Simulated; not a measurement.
# SrB6, PBEsol: a self-consistent calculation at fixed positions

Program: an electronic-structure code (development build), plane waves with its own PAW datasets. The cell is disordered. It was generated, and needn't be a real material.

## Input

Lengths are in Å, energies in eV and positions fractional. Keys for the starting density, mixing and convergence are left out.

```yaml
crystal:
  lattice:
    - [4.168708, 0.401133, -0.056355]
    - [-0.10372, 4.42584, 1.406628]
    - [0.552712, -0.363967, 3.916185]
  atoms:
    - { symbol: Sr, position: [0.411776, 0.208214, 0.154273] }
    - { symbol: B, position: [0.724415, 0.739417, 0.99812] }
    - { symbol: B, position: [0.793806, 0.820654, 0.504515] }
    - { symbol: B, position: [0.01198, 0.104279, 0.730403] }
    - { symbol: B, position: [0.178398, 0.749039, 0.001745] }
    - { symbol: B, position: [0.868593, 0.440907, 0.391841] }
    - { symbol: B, position: [0.3999, 0.584511, 0.564266] }
kpoints:
  mp_grid: { grid: [4, 4, 5], shift: [0.0, 0.0, 0.5] }
magnetization:
  spin_polarized: false
scf:
  occupations: { method: gaussian, width: 0.0666 }
  lower_state_search: "off"
hamiltonian:
  pseudopotentials: { kind: paw }
  xc: pbesol
basis:
  ecutwfc: 420
```

## Result

- Free energy: -4399.5928 eV per cell, -628.5133 eV per atom (its zero depends on the PAW datasets)
- Energy extrapolated to zero smearing: -4399.5900 eV per cell
- Valence electrons: 28
- k-points at the start of the run: 42
- Spin: not polarised

Electrons near each atom are the smooth valence density's integral over a sphere (radii in Å: Sr 1.40, B 1.15). The spheres may overlap, only waves up to 11 Å⁻¹ are summed, and the values aren't ionic charges.

| Atom | Electrons |
|---|---|
| Sr 1 | 8.49 |
| B 2 | 2.73 |
| B 3 | 2.75 |
| B 4 | 2.64 |
| B 5 | 2.66 |
| B 6 | 2.73 |
| B 7 | 2.47 |

Long-wave Fourier components of the smooth valence density, as its integral over the cell times exp(-iG·r), in electrons:

| h k l | d, Å | Re | Im |
|---|---|---|---|
| 0 1 0 | 4.539 | 0.45 | -1.62 |
| 1 0 0 | 4.156 | -2.76 | -1.26 |
| 0 0 1 | 3.863 | 1.95 | -3.55 |
| 0 1 1 | 3.289 | -1.81 | -0.91 |
| 1 1 0 | 3.131 | -2.87 | 2.43 |
| 1 -1 0 | 3.003 | 3.21 | -3.39 |
| 1 0 1 | 2.991 | -3.16 | 0.99 |
| 1 1 1 | 2.744 | 0.63 | 5.86 |
| 1 0 -1 | 2.692 | -0.96 | -5.42 |
| 0 1 -1 | 2.686 | 4.64 | -1.35 |
| 1 -1 -1 | 2.440 | 3.69 | -3.31 |
| 1 -1 1 | 2.307 | -3.31 | -2.05 |
| 0 2 0 | 2.270 | -3.25 | -1.74 |
| 1 1 -1 | 2.208 | -2.78 | -1.21 |

This state isn't known to be the ground state.
